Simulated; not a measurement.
# Pd4Hg2, r2SCAN: a self-consistent calculation at fixed positions

Program: an electronic-structure code (development build), plane waves with its own PAW datasets. The cell is a known structure type with other elements put in, then strained and with its atoms displaced. It was generated, and needn't be a real material.

## Input

Lengths are in Å, energies in eV and positions fractional. Keys for the starting density, mixing and convergence are left out.

```yaml
crystal:
  lattice:
    - [2.238679, 3.900059, 0.002304]
    - [-2.238221, 3.899795, 0.000636]
    - [0.002033, 0.002068, 5.465519]
  atoms:
    - { symbol: Pd, position: [0.340183, 0.328356, 0.244758] }
    - { symbol: Pd, position: [0.649895, 0.67495, 0.734541] }
    - { symbol: Pd, position: [0.00879, 0.003871, 0.974478] }
    - { symbol: Pd, position: [0.997157, 0.999086, 0.481553] }
    - { symbol: Hg, position: [0.344663, 0.355118, 0.744501] }
    - { symbol: Hg, position: [0.655294, 0.638405, 0.258397] }
kpoints:
  mp_grid: { grid: [5, 5, 4], shift: [0.0, 0.0, 0.5] }
magnetization:
  spin_polarized: false
scf:
  occupations: { method: gaussian, width: 0.011 }
  lower_state_search: "off"
hamiltonian:
  pseudopotentials: { kind: paw }
  xc: r2scan
basis:
  ecutwfc: 500
```

## Result

- Free energy: -55598.9848 eV per cell, -9266.4975 eV per atom (its zero depends on the PAW datasets)
- Energy extrapolated to zero smearing: -55598.9844 eV per cell
- Valence electrons: 112
- k-points at the start of the run: 50
- Spin: not polarised

Electrons near each atom are the smooth valence density's integral over a sphere (radii in Å: Pd 1.40, Hg 1.40). The spheres may overlap, only waves up to 11 Å⁻¹ are summed, and the values aren't ionic charges.

| Atom | Electrons |
|---|---|
| Pd 1 | 17.49 |
| Pd 2 | 17.52 |
| Pd 3 | 17.32 |
| Pd 4 | 17.35 |
| Hg 5 | 18.90 |
| Hg 6 | 18.90 |

Long-wave Fourier components of the smooth valence density, as its integral over the cell times exp(-iG·r), in electrons:

| h k l | d, Å | Re | Im |
|---|---|---|---|
| 0 0 1 | 5.465 | -2.59 | 0.64 |
| 1 1 0 | 3.900 | 5.90 | -1.22 |
| 1 0 0 | 3.883 | -4.64 | -1.00 |
| 0 1 0 | 3.883 | -3.93 | -0.51 |
| 1 1 1 | 3.176 | -2.78 | 0.89 |
| 1 1 -1 | 3.174 | 3.90 | -0.09 |
| 1 0 1 | 3.167 | 2.70 | -2.44 |
| 0 1 -1 | 3.166 | 2.20 | -3.13 |
| 0 1 1 | 3.165 | -0.21 | -0.75 |
| 1 0 -1 | 3.164 | -0.64 | -2.31 |
| 0 0 2 | 2.733 | -23.5 | 3.52 |
| 2 1 0 | 2.248 | 52.3 | 0.45 |
| 1 2 0 | 2.248 | 51.9 | 0.23 |
| 1 1 2 | 2.239 | 30.8 | 5.37 |

This state isn't known to be the ground state.
